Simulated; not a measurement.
# CdF2, revPBE: a self-consistent calculation at fixed positions

Program: an electronic-structure code (development build), plane waves with its own PAW datasets. The system is an isolated atom, molecule or cluster in a periodic box.

## Input

Lengths are in Å, energies in eV and positions fractional. Keys for the starting density, mixing and convergence are left out.

```yaml
crystal:
  lattice:
    - [11.748723, 0.0, 0.0]
    - [0.0, 9.5108, 0.0]
    - [0.0, 0.0, 9.033474]
  atoms:
    - { symbol: Cd, position: [0.491146616, 0.501570934, 0.506024101] }
    - { symbol: F, position: [0.643523021, 0.559642794, 0.463625535] }
    - { symbol: F, position: [0.356476979, 0.440357206, 0.536374465] }
kpoints:
  mp_grid: { grid: [1, 1, 1], shift: [0.0, 0.0, 0.0] }
magnetization:
  spin_polarized: false
scf:
  occupations: { method: fermi_dirac, width: 0.0127 }
  lower_state_search: "off"
hamiltonian:
  pseudopotentials: { kind: paw }
  xc: revpbe
basis:
  ecutwfc: 420
```

## Result

- Free energy: -9878.5047 eV per cell, -3292.8349 eV per atom (its zero depends on the PAW datasets)
- Energy extrapolated to zero smearing: -9878.5047 eV per cell
- Valence electrons: 34
- k-points at the start of the run: 1
- Spin: not polarised

Electrons near each atom are the smooth valence density's integral over a sphere (radii in Å: Cd 1.40, F 0.96). The spheres may overlap, only waves up to 11 Å⁻¹ are summed, and the values aren't ionic charges.

| Atom | Electrons |
|---|---|
| Cd 1 | 19.52 |
| F 2 | 6.68 |
| F 3 | 6.83 |

Long-wave Fourier components of the smooth valence density, as its integral over the cell times exp(-iG·r), in electrons:

| h k l | d, Å | Re | Im |
|---|---|---|---|
| 1 0 0 | 11.749 | -27.6 | -1.00 |
| 0 1 0 | 9.511 | -31.8 | 0.20 |
| 0 0 1 | 9.034 | -32.3 | 0.69 |
| 1 1 0 | 7.392 | 22.0 | 0.78 |
| 1 -1 0 | 7.392 | 30.1 | 1.16 |
| 1 0 1 | 7.161 | 28.8 | 0.29 |
| 1 0 -1 | 7.161 | 23.8 | 1.63 |
| 0 1 1 | 6.550 | 31.4 | -0.85 |
| 0 1 -1 | 6.550 | 29.1 | 0.47 |
| 2 0 0 | 5.874 | 14.0 | 1.87 |
| 1 1 1 | 5.721 | -24.0 | -0.11 |
| 1 1 -1 | 5.721 | -18.0 | -1.40 |
| 1 -1 1 | 5.721 | -30.2 | -0.47 |
| 1 -1 -1 | 5.721 | -27.0 | -1.76 |

This state isn't known to be the ground state.
